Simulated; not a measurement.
# Sc3OsC4Zr2Te2, PBE: a self-consistent calculation at fixed positions

Program: an electronic-structure code (development build), plane waves with its own PAW datasets. The cell is a stack of two films. It was generated, and needn't be a real material.

## Input

Lengths are in Å, energies in eV and positions fractional. Keys for the starting density, mixing and convergence are left out.

```yaml
crystal:
  lattice:
    - [4.216622, 0.060615, 0.026569]
    - [0.051522, 3.607341, 0.071174]
    - [0.081683, 0.257429, 12.784731]
  atoms:
    - { symbol: Sc, position: [0.052356, 0.236659, 0.424138] }
    - { symbol: Sc, position: [0.566486, 0.229902, 0.23714] }
    - { symbol: Sc, position: [0.070642, 0.73235, 0.123629] }
    - { symbol: Os, position: [0.557219, 0.734556, 0.422538] }
    - { symbol: C, position: [0.71068, 0.22862, 0.060832] }
    - { symbol: C, position: [0.391534, 0.237123, 0.059637] }
    - { symbol: C, position: [0.897329, 0.73906, 0.300404] }
    - { symbol: C, position: [0.220878, 0.730088, 0.299404] }
    - { symbol: Zr, position: [0.812261, 0.994412, 0.656913] }
    - { symbol: Zr, position: [0.811328, 0.488862, 0.904857] }
    - { symbol: Te, position: [0.32024, 0.500386, 0.573003] }
    - { symbol: Te, position: [0.316852, 0.998958, 0.824896] }
kpoints:
  mp_grid: { grid: [4, 5, 2], shift: [0.0, 0.0, 0.0] }
magnetization:
  spin_polarized: false
scf:
  occupations: { method: gaussian, width: 0.0367 }
  lower_state_search: "off"
hamiltonian:
  pseudopotentials: { kind: paw }
  xc: pbe
basis:
  ecutwfc: 420
```

## Result

- Free energy: -41124.4290 eV per cell, -3427.0357 eV per atom (its zero depends on the PAW datasets)
- Energy extrapolated to zero smearing: -41124.4258 eV per cell
- Valence electrons: 121
- k-points at the start of the run: 22
- Spin: not polarised

Electrons near each atom are the smooth valence density's integral over a sphere (radii in Å: Sc 1.40, Os 1.40, C 1.06, Zr 1.40, Te 1.40). The spheres may overlap, only waves up to 11 Å⁻¹ are summed, and the values aren't ionic charges.

| Atom | Electrons |
|---|---|
| Sc 1 | 10.03 |
| Sc 2 | 9.82 |
| Sc 3 | 9.72 |
| Os 4 | 15.36 |
| C 5 | 4.21 |
| C 6 | 4.09 |
| C 7 | 4.29 |
| C 8 | 4.27 |
| Zr 9 | 10.00 |
| Zr 10 | 10.04 |
| Te 11 | 14.67 |
| Te 12 | 14.28 |

Long-wave Fourier components of the smooth valence density, as its integral over the cell times exp(-iG·r), in electrons:

| h k l | d, Å | Re | Im |
|---|---|---|---|
| 0 0 1 | 12.777 | -13.6 | -3.74 |
| 0 0 2 | 6.388 | 3.66 | 7.88 |
| 0 0 3 | 4.259 | -10.4 | -0.76 |
| 1 0 0 | 4.215 | -7.56 | -5.31 |
| 1 0 1 | 4.017 | 11.7 | 4.28 |
| 1 0 -1 | 3.989 | 2.01 | 4.30 |
| 0 1 0 | 3.604 | -0.27 | 3.14 |
| 1 0 2 | 3.538 | -1.76 | -5.58 |
| 0 1 1 | 3.505 | 8.06 | 1.03 |
| 1 0 -2 | 3.499 | 3.06 | 3.58 |
| 0 1 -1 | 3.433 | 2.77 | -12.2 |
| 0 0 4 | 3.194 | -18.7 | -2.60 |
| 0 1 2 | 3.194 | -19.5 | 3.90 |
| 0 1 -2 | 3.087 | -13.6 | -3.79 |

This state isn't known to be the ground state.
